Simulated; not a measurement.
# PdF5Cu, PBE with spin-orbit coupling: a self-consistent calculation at fixed positions

Program: an electronic-structure code (development build), plane waves with its own PAW datasets. The cell is a known structure type with other elements put in, then strained and with its atoms displaced. It was generated, and needn't be a real material.

## Input

Lengths are in Å, energies in eV and positions fractional. Keys for the starting density, mixing and convergence are left out.

```yaml
crystal:
  lattice:
    - [5.550649, -0.044003, 0.006834]
    - [-0.00734, 4.934126, -0.001625]
    - [-0.553508, -1.103944, 3.521218]
  atoms:
    - { symbol: Pd, position: [0.008958, 0.99654, 0.025263], spin: 1, spin_axis: [-0.60331, 0.00816, -0.79747] }
    - { symbol: F, position: [0.144715, 0.247886, 0.792923] }
    - { symbol: F, position: [0.848406, 0.735616, 0.193864] }
    - { symbol: F, position: [0.485463, 0.485204, 0.493278] }
    - { symbol: F, position: [0.678852, 0.140401, 0.885862] }
    - { symbol: F, position: [0.341006, 0.868064, 0.114295] }
    - { symbol: Cu, position: [0.491682, 0.526817, 0.016449], spin: 1, spin_axis: [-0.60331, 0.00816, -0.79747] }
kpoints:
  mp_grid: { grid: [4, 4, 5], shift: [0.0, 0.0, 0.0] }
magnetization:
  noncollinear: true
  spin_orbit: true
scf:
  occupations: { method: gaussian, width: 0.0184 }
hamiltonian:
  pseudopotentials: { kind: paw_fr }
  xc: pbe
basis:
  ecutwfc: 420
```

## Result

- Free energy: -17637.2427 eV per cell, -2519.6061 eV per atom (its zero depends on the PAW datasets)
- Energy extrapolated to zero smearing: -17637.2423 eV per cell
- Valence electrons: 72
- k-points at the start of the run: 80
- Spin: spinor wavefunctions
- Total spin moment of the cell: about (-1.1, 0.3, 0.0) μB

Electrons near each atom are the smooth valence density's integral over a sphere (radii in Å: Pd 1.40, F 0.96, Cu 1.40). The spheres may overlap, only waves up to 11 Å⁻¹ are summed, and the values aren't ionic charges. The spin moments are the program's own, under a smooth weight round each atom that overlaps its neighbours', so an atom can show some of a neighbour's spin and they needn't add up to the total.

| Atom | Electrons | Spin moment (x, y, z), μB |
|---|---|---|
| Pd 1 | 17.53 | -0.36, 0.09, -0.01 |
| F 2 | 6.67 | -0.11, 0.03, 0.00 |
| F 3 | 6.71 | -0.10, 0.02, 0.00 |
| F 4 | 6.70 | -0.07, 0.02, 0.00 |
| F 5 | 6.63 | -0.07, 0.02, 0.00 |
| F 6 | 6.70 | -0.11, 0.03, -0.01 |
| Cu 7 | 18.92 | -0.40, 0.11, -0.01 |

Long-wave Fourier components of the smooth valence density, as its integral over the cell times exp(-iG·r), in electrons:

| h k l | d, Å | Re | Im |
|---|---|---|---|
| 1 0 0 | 5.484 | -6.85 | -1.75 |
| 0 1 0 | 4.706 | -0.21 | 2.21 |
| 1 -1 0 | 3.673 | 31.6 | 2.51 |
| 0 0 1 | 3.522 | 34.1 | -3.66 |
| 1 1 0 | 3.478 | 27.7 | -2.17 |
| 0 1 -1 | 3.342 | -8.10 | 3.36 |
| 1 0 -1 | 3.196 | -1.18 | -0.80 |
| 1 1 -1 | 3.001 | 21.1 | -0.65 |
| 1 0 1 | 2.775 | 1.90 | 0.36 |
| 2 0 0 | 2.742 | 21.1 | 1.74 |
| 1 -1 1 | 2.727 | 6.14 | -0.81 |
| 0 1 1 | 2.484 | 20.2 | 3.48 |
| 2 -1 0 | 2.428 | 4.28 | -5.59 |
| 1 -1 -1 | 2.390 | 18.8 | 4.68 |

This state isn't known to be the ground state.
